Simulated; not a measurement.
# Ga8Cu4, r2SCAN: a self-consistent calculation at fixed positions

Program: an electronic-structure code (development build), plane waves with its own PAW datasets. The cell is disordered. It was generated, and needn't be a real material.

## Input

Lengths are in Å, energies in eV and positions fractional. Keys for the starting density, mixing and convergence are left out.

```yaml
crystal:
  lattice:
    - [5.54501, 0.786816, 0.847117]
    - [-0.156365, 6.143581, -0.821792]
    - [1.471331, 0.342065, 6.023815]
  atoms:
    - { symbol: Ga, position: [0.210772, 0.880414, 0.353743] }
    - { symbol: Ga, position: [0.815233, 0.951461, 0.26727] }
    - { symbol: Ga, position: [0.480623, 0.47595, 0.459591] }
    - { symbol: Ga, position: [0.99601, 0.456996, 0.348572] }
    - { symbol: Ga, position: [0.553061, 0.365335, 0.815767] }
    - { symbol: Ga, position: [0.396167, 0.102278, 0.588021] }
    - { symbol: Ga, position: [0.017476, 0.400267, 0.739345] }
    - { symbol: Ga, position: [0.676151, 0.737452, 0.660051] }
    - { symbol: Cu, position: [0.855358, 0.032601, 0.846689] }
    - { symbol: Cu, position: [0.210407, 0.128606, 0.035803] }
    - { symbol: Cu, position: [0.647484, 0.657528, 0.074893] }
    - { symbol: Cu, position: [0.190805, 0.722878, 0.884884] }
kpoints:
  mp_grid: { grid: [4, 3, 3], shift: [0.0, 0.0, 0.5] }
magnetization:
  spin_polarized: false
scf:
  occupations: { method: fermi_dirac }
  lower_state_search: "off"
hamiltonian:
  pseudopotentials: { kind: paw }
  xc: r2scan
basis:
  ecutwfc: 500
```

## Result

- Free energy: -56844.3881 eV per cell, -4737.0323 eV per atom (its zero depends on the PAW datasets)
- Energy extrapolated to zero smearing: -56844.3231 eV per cell
- Valence electrons: 180
- k-points at the start of the run: 19
- Spin: not polarised

Electrons near each atom are the smooth valence density's integral over a sphere (radii in Å: Ga 1.40, Cu 1.40). The spheres may overlap, only waves up to 11 Å⁻¹ are summed, and the values aren't ionic charges.

| Atom | Electrons |
|---|---|
| Ga 1 | 12.03 |
| Ga 2 | 12.13 |
| Ga 3 | 12.21 |
| Ga 4 | 12.01 |
| Ga 5 | 12.27 |
| Ga 6 | 12.30 |
| Ga 7 | 12.29 |
| Ga 8 | 12.22 |
| Cu 9 | 18.42 |
| Cu 10 | 18.56 |
| Cu 11 | 18.57 |
| Cu 12 | 18.45 |

Long-wave Fourier components of the smooth valence density, as its integral over the cell times exp(-iG·r), in electrons:

| h k l | d, Å | Re | Im |
|---|---|---|---|
| 0 1 0 | 6.124 | 4.91 | 11.4 |
| 0 0 1 | 5.687 | 17.6 | 19.0 |
| 1 0 0 | 5.181 | 4.60 | -1.39 |
| 1 0 1 | 4.917 | 9.38 | -3.46 |
| 0 1 -1 | 4.457 | 1.66 | 10.1 |
| 1 1 0 | 4.247 | 2.72 | -11.4 |
| 0 1 1 | 3.928 | 20.5 | 2.85 |
| 1 1 1 | 3.870 | -2.41 | -0.38 |
| 1 -1 1 | 3.799 | 12.8 | -5.10 |
| 1 -1 0 | 3.716 | 26.1 | -3.23 |
| 1 0 -1 | 3.244 | 14.2 | 2.76 |
| 1 1 -1 | 3.072 | 25.3 | -14.7 |
| 0 2 0 | 3.062 | 13.2 | -9.51 |
| 1 0 2 | 3.053 | -11.0 | 3.57 |

This state isn't known to be the ground state.
